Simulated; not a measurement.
# S4Sb4I4, PBE: a self-consistent calculation at fixed positions

Program: an electronic-structure code (development build), plane waves with its own PAW datasets. The cell is disordered. It was generated, and needn't be a real material.

## Input

Lengths are in Å, energies in eV and positions fractional. Keys for the starting density, mixing and convergence are left out.

```yaml
crystal:
  lattice:
    - [8.244762, -0.243829, 1.552862]
    - [0.086572, 6.008535, -0.084887]
    - [0.359955, 0.232049, 8.184226]
  atoms:
    - { symbol: S, position: [0.647654, 0.710842, 0.27995] }
    - { symbol: S, position: [0.932993, 0.803766, 0.028168] }
    - { symbol: S, position: [0.249391, 0.424978, 0.749154] }
    - { symbol: S, position: [0.618871, 0.968191, 0.006732] }
    - { symbol: Sb, position: [0.585567, 0.32044, 0.522342] }
    - { symbol: Sb, position: [0.520399, 0.444567, 0.94426] }
    - { symbol: Sb, position: [0.285419, 0.948692, 0.895128] }
    - { symbol: Sb, position: [0.922505, 0.335637, 0.201069] }
    - { symbol: I, position: [0.293665, 0.486807, 0.331088] }
    - { symbol: I, position: [0.638153, 0.834202, 0.642937] }
    - { symbol: I, position: [0.906633, 0.48944, 0.722373] }
    - { symbol: I, position: [0.017055, 0.882729, 0.401345] }
kpoints:
  mp_grid: { grid: [3, 3, 3], shift: [0.5, 0.0, 0.5] }
magnetization:
  spin_polarized: false
scf:
  occupations: { method: methfessel_paxton, width: 0.0775 }
  lower_state_search: "off"
hamiltonian:
  pseudopotentials: { kind: paw }
  xc: pbe
basis:
  ecutwfc: 420
```

## Result

- Free energy: -59591.2468 eV per cell, -4965.9372 eV per atom (its zero depends on the PAW datasets)
- Energy extrapolated to zero smearing: -59591.2469 eV per cell
- Valence electrons: 152
- k-points at the start of the run: 14
- Spin: not polarised

Electrons near each atom are the smooth valence density's integral over a sphere (radii in Å: S 1.32, Sb 1.40, I 1.40). The spheres may overlap, only waves up to 11 Å⁻¹ are summed, and the values aren't ionic charges.

| Atom | Electrons |
|---|---|
| S 1 | 4.96 |
| S 2 | 4.94 |
| S 3 | 4.97 |
| S 4 | 4.93 |
| Sb 5 | 12.77 |
| Sb 6 | 12.72 |
| Sb 7 | 12.69 |
| Sb 8 | 12.67 |
| I 9 | 14.96 |
| I 10 | 14.97 |
| I 11 | 14.96 |
| I 12 | 15.01 |

Long-wave Fourier components of the smooth valence density, as its integral over the cell times exp(-iG·r), in electrons:

| h k l | d, Å | Re | Im |
|---|---|---|---|
| 1 0 0 | 8.172 | -4.11 | 10.4 |
| 0 0 1 | 7.980 | -9.01 | 5.67 |
| 1 0 1 | 6.495 | -13.8 | -25.3 |
| 0 1 0 | 6.008 | -21.9 | 5.65 |
| 1 0 -1 | 5.154 | 4.31 | 7.38 |
| 1 -1 0 | 4.891 | 6.24 | -6.50 |
| 0 1 1 | 4.845 | -2.06 | -0.53 |
| 1 1 0 | 4.792 | 2.50 | 3.55 |
| 0 1 -1 | 4.756 | 9.84 | -5.91 |
| 1 -1 1 | 4.413 | 6.50 | -14.1 |
| 1 1 1 | 4.407 | 12.0 | -40.3 |
| 2 0 0 | 4.086 | 14.3 | -0.10 |
| 2 0 1 | 4.027 | 4.62 | 12.2 |
| 0 0 2 | 3.990 | -4.58 | 13.9 |

This state isn't known to be the ground state.
